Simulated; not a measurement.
# NH, PBE: a self-consistent calculation at fixed positions

Program: an electronic-structure code (development build), plane waves with its own PAW datasets. The system is an isolated atom, molecule or cluster in a periodic box.

## Input

Lengths are in Å, energies in eV and positions fractional. Keys for the starting density, mixing and convergence are left out.

```yaml
crystal:
  lattice:
    - [7.701027, 0.0, 0.0]
    - [0.0, 8.514154, 0.0]
    - [0.0, 0.0, 8.49453]
  atoms:
    - { symbol: "N", position: [0.499571182, 0.535395905, 0.550934441], spin: 2.0 }
    - { symbol: H, position: [0.500428818, 0.464604095, 0.449065559] }
kpoints:
  mp_grid: { grid: [1, 1, 1], shift: [0.0, 0.0, 0.0] }
magnetization:
  spin_polarized: true
scf:
  occupations: { method: methfessel_paxton, width: 0.0464 }
hamiltonian:
  pseudopotentials: { kind: paw }
  xc: pbe
basis:
  ecutwfc: 420
```

## Result

- Free energy: -396.1739 eV per cell, -198.0870 eV per atom (its zero depends on the PAW datasets)
- Energy extrapolated to zero smearing: -396.1739 eV per cell
- Valence electrons: 6
- k-points at the start of the run: 1
- Spin: collinear
- Total spin moment of the cell: about 2.0 μB

Electrons near each atom are the smooth valence density's integral over a sphere (radii in Å: N 1.02, H 0.66). The spheres may overlap, only waves up to 11 Å⁻¹ are summed, and the values aren't ionic charges. The spin moments are the program's own, from other spheres that don't overlap.

| Atom | Electrons | Spin moment, μB |
|---|---|---|
| N 1 | 4.46 | 0.53 |
| H 2 | 0.91 | -0.01 |

Long-wave Fourier components of the smooth valence density, as its integral over the cell times exp(-iG·r), in electrons:

| h k l | d, Å | Re | Im |
|---|---|---|---|
| 0 1 0 | 8.514 | -5.50 | 0.94 |
| 0 0 1 | 8.495 | -5.34 | 1.34 |
| 1 0 0 | 7.701 | -5.58 | -0.01 |
| 0 1 1 | 6.013 | 4.51 | -2.05 |
| 0 1 -1 | 6.013 | 5.30 | 0.39 |
| 1 1 0 | 5.711 | 5.13 | -0.86 |
| 1 -1 0 | 5.711 | 5.12 | 0.89 |
| 1 0 1 | 5.705 | 4.98 | -1.23 |
| 1 0 -1 | 5.705 | 4.97 | 1.25 |
| 1 1 1 | 4.740 | -4.22 | 1.89 |
| 1 1 -1 | 4.740 | -4.95 | -0.37 |
| 1 -1 1 | 4.740 | -4.95 | 0.35 |
| 1 -1 -1 | 4.740 | -4.20 | -1.91 |
| 0 2 0 | 4.257 | 4.27 | -1.52 |

This state isn't known to be the ground state.
